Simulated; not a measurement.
# Si2Os2Ce, PBE: a self-consistent calculation at fixed positions

Program: an electronic-structure code (development build), plane waves with its own PAW datasets. The cell is a known structure type with other elements put in, then strained and with its atoms displaced. It was generated, and needn't be a real material.

## Input

Lengths are in Å, energies in eV and positions fractional. Keys for the starting density, mixing and convergence are left out.

```yaml
crystal:
  lattice:
    - [-0.032145, 4.317585, 0.000888]
    - [4.212275, -0.032145, 0.058258]
    - [2.020953, 2.141666, -5.078467]
  atoms:
    - { symbol: Si, position: [0.398866, 0.457476, 0.206957] }
    - { symbol: Si, position: [0.598089, 0.597127, 0.787907] }
    - { symbol: Os, position: [0.784673, 0.199602, 0.57514] }
    - { symbol: Os, position: [0.274459, 0.757119, 0.514811] }
    - { symbol: Ce, position: [0.061734, 0.026513, 0.013714] }
kpoints:
  mp_grid: { grid: [5, 5, 4], shift: [0.0, 0.0, 0.5] }
magnetization:
  spin_polarized: false
scf:
  occupations: { method: fermi_dirac }
  lower_state_search: "off"
hamiltonian:
  pseudopotentials: { kind: paw }
  xc: pbe
basis:
  ecutwfc: 420
```

## Result

- Free energy: -30617.4821 eV per cell, -6123.4964 eV per atom (its zero depends on the PAW datasets)
- Energy extrapolated to zero smearing: -30617.3787 eV per cell
- Valence electrons: 52
- k-points at the start of the run: 50
- Spin: not polarised

Electrons near each atom are the smooth valence density's integral over a sphere (radii in Å: Si 1.40, Os 1.40, Ce 1.40). The spheres may overlap, only waves up to 11 Å⁻¹ are summed, and the values aren't ionic charges.

| Atom | Electrons |
|---|---|
| Si 1 | 3.66 |
| Si 2 | 4.12 |
| Os 3 | 14.82 |
| Os 4 | 14.76 |
| Ce 5 | 9.35 |

Long-wave Fourier components of the smooth valence density, as its integral over the cell times exp(-iG·r), in electrons:

| h k l | d, Å | Re | Im |
|---|---|---|---|
| 0 0 1 | 5.107 | -14.9 | 6.49 |
| 1 0 0 | 3.978 | 3.71 | -2.73 |
| 1 0 1 | 3.975 | -1.57 | -0.89 |
| 0 1 0 | 3.931 | 7.19 | 0.04 |
| 0 1 1 | 3.856 | 4.18 | -1.30 |
| 1 -1 0 | 3.037 | -10.4 | 5.14 |
| 1 1 1 | 2.992 | -11.4 | 2.93 |
| 0 1 -1 | 2.683 | -1.48 | -2.72 |
| 1 0 -1 | 2.674 | 6.45 | -0.84 |
| 1 0 2 | 2.672 | 8.27 | -6.28 |
| 1 -1 1 | 2.633 | 15.7 | -9.07 |
| 0 1 2 | 2.613 | 1.15 | 0.03 |
| 1 1 0 | 2.604 | 18.7 | -2.63 |
| 1 -1 -1 | 2.589 | 18.6 | -1.08 |

This state isn't known to be the ground state.
